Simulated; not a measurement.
# I2CH2, PBE: a self-consistent calculation at fixed positions

Program: an electronic-structure code (development build), plane waves with its own PAW datasets. The cell matches entry 2100677 of the Crystallography Open Database, at 1.013 times its volume per atom.

## Input

Lengths are in Å, energies in eV and positions fractional. Keys for the starting density, mixing and convergence are left out.

```yaml
crystal:
  lattice:
    - [-3.672267, 0.0, 2.383549]
    - [3.672267, 0.0, 2.383549]
    - [0.0, 6.565367, 2.383549]
  atoms:
    - { symbol: I, position: [0.10695, 0.10695, 0.272] }
    - { symbol: I, position: [0.37895, 0.37895, 0.728] }
    - { symbol: C, position: [0.99625, 0.99625, 1.0] }
    - { symbol: H, position: [0.76067, 0.98633, 1.0] }
    - { symbol: H, position: [0.98633, 0.76067, 1.0] }
kpoints:
  mp_grid: { grid: [5, 5, 3], shift: [0.0, 0.0, 0.0] }
magnetization:
  spin_polarized: false
scf:
  occupations: { method: fermi_dirac }
  lower_state_search: "off"
hamiltonian:
  pseudopotentials: { kind: paw }
  xc: pbe
basis:
  ecutwfc: 420
```

## Result

- Free energy: -15307.8283 eV per cell, -3061.5657 eV per atom (its zero depends on the PAW datasets)
- Energy extrapolated to zero smearing: -15307.8283 eV per cell
- Valence electrons: 40
- k-points at the start of the run: 24
- Spin: not polarised

Electrons near each atom are the smooth valence density's integral over a sphere (radii in Å: I 1.40, C 1.06, H 0.66). The spheres may overlap, only waves up to 11 Å⁻¹ are summed, and the values aren't ionic charges.

| Atom | Electrons |
|---|---|
| I 1 | 15.12 |
| I 2 | 15.12 |
| C 3 | 4.34 |
| H 4 | 0.97 |
| H 5 | 0.97 |

Long-wave Fourier components of the smooth valence density, as its integral over the cell times exp(-iG·r), in electrons:

| h k l | d, Å | Re | Im |
|---|---|---|---|
| 0 0 1 | 6.565 | 1.15 | 0.00 |
| 0 1 0 | 3.825 | 4.29 | -14.9 |
| 0 1 1 | 3.825 | 4.29 | -14.9 |
| 1 0 0 | 3.825 | 4.29 | -14.9 |
| 1 0 1 | 3.825 | 4.29 | -14.9 |
| 1 -1 0 | 3.672 | 26.3 | 0.00 |
| 0 0 2 | 3.283 | -17.2 | 0.00 |
| 1 -1 1 | 3.205 | -0.10 | 0.00 |
| 1 -1 -1 | 3.205 | -0.10 | 0.00 |
| 0 1 2 | 2.952 | 2.17 | 17.5 |
| 0 1 -1 | 2.952 | 2.17 | 17.5 |
| 1 0 2 | 2.952 | 2.17 | 17.5 |
| 1 0 -1 | 2.952 | 2.17 | 17.5 |
| 1 -1 2 | 2.447 | -13.9 | 0.00 |

This state isn't known to be the ground state.
